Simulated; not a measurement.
# YLuSi2O7, a composed functional: a self-consistent calculation at fixed positions

Program: an electronic-structure code (development build), plane waves with its own PAW datasets. The cell is a crystal's, with a point defect. It was generated, and needn't be a real material.

## Input

Lengths are in Å, energies in eV and positions fractional. Keys for the starting density, mixing and convergence are left out.

```yaml
crystal:
  lattice:
    - [3.462386, 4.543764, -0.005998]
    - [3.472755, -4.5517, -0.004063]
    - [1.010647, -0.000139, -4.727725]
  atoms:
    - { symbol: "Y", position: [0.306115, 0.688259, 0.999356] }
    - { symbol: Lu, position: [0.705378, 0.313732, 0.97463] }
    - { symbol: Si, position: [0.210299, 0.234635, 0.574905] }
    - { symbol: Si, position: [0.784428, 0.782544, 0.407336] }
    - { symbol: O, position: [0.002942, 0.002752, 0.497865] }
    - { symbol: O, position: [0.385774, 0.377644, 0.26827] }
    - { symbol: O, position: [0.619517, 0.617061, 0.703711] }
    - { symbol: O, position: [0.390863, 0.080599, 0.789067] }
    - { symbol: O, position: [0.912645, 0.618981, 0.215284] }
    - { symbol: O, position: [0.618192, 0.912225, 0.223029] }
    - { symbol: O, position: [0.106582, 0.375983, 0.791322] }
kpoints:
  mp_grid: { grid: [4, 4, 4], shift: [0.5, 0.0, 0.0] }
magnetization:
  spin_polarized: false
scf:
  occupations: { method: gaussian, width: 0.066 }
  lower_state_search: "off"
hamiltonian:
  pseudopotentials: { kind: paw }
  xc: { exchange: r2scan, correlation: pbe }
basis:
  ecutwfc: 500
```

## Result

- Free energy: -23878.6794 eV per cell, -2170.7890 eV per atom (its zero depends on the PAW datasets)
- Energy extrapolated to zero smearing: -23878.6794 eV per cell
- Valence electrons: 86
- k-points at the start of the run: 32
- Spin: not polarised

Electrons near each atom are the smooth valence density's integral over a sphere (radii in Å: Y 1.40, Lu 1.40, Si 1.40, O 0.95). The spheres may overlap, only waves up to 11 Å⁻¹ are summed, and the values aren't ionic charges.

| Atom | Electrons |
|---|---|
| Y 1 | 8.90 |
| Lu 2 | 22.81 |
| Si 3 | 6.60 |
| Si 4 | 6.92 |
| O 5 | 5.98 |
| O 6 | 5.89 |
| O 7 | 5.91 |
| O 8 | 5.78 |
| O 9 | 5.89 |
| O 10 | 5.87 |
| O 11 | 5.96 |

Long-wave Fourier components of the smooth valence density, as its integral over the cell times exp(-iG·r), in electrons:

| h k l | d, Å | Re | Im |
|---|---|---|---|
| 0 1 0 | 5.442 | -11.8 | -12.4 |
| 1 0 0 | 5.430 | -9.87 | 12.8 |
| 0 0 1 | 4.726 | 21.8 | 2.70 |
| 1 -1 0 | 4.548 | -6.70 | -7.70 |
| 0 1 1 | 3.910 | -4.41 | -13.4 |
| 1 0 1 | 3.906 | -7.23 | 10.0 |
| 1 1 0 | 3.390 | 8.02 | -1.60 |
| 0 1 -1 | 3.303 | -21.3 | -10.7 |
| 1 0 -1 | 3.300 | -14.0 | 11.9 |
| 1 -1 1 | 3.278 | -26.4 | -9.79 |
| 1 -1 -1 | 3.276 | -29.0 | -5.18 |
| 1 1 1 | 3.079 | 27.9 | 1.89 |
| 1 -2 0 | 2.770 | 14.1 | -4.98 |
| 2 -1 0 | 2.765 | 16.1 | -7.12 |

This state isn't known to be the ground state.
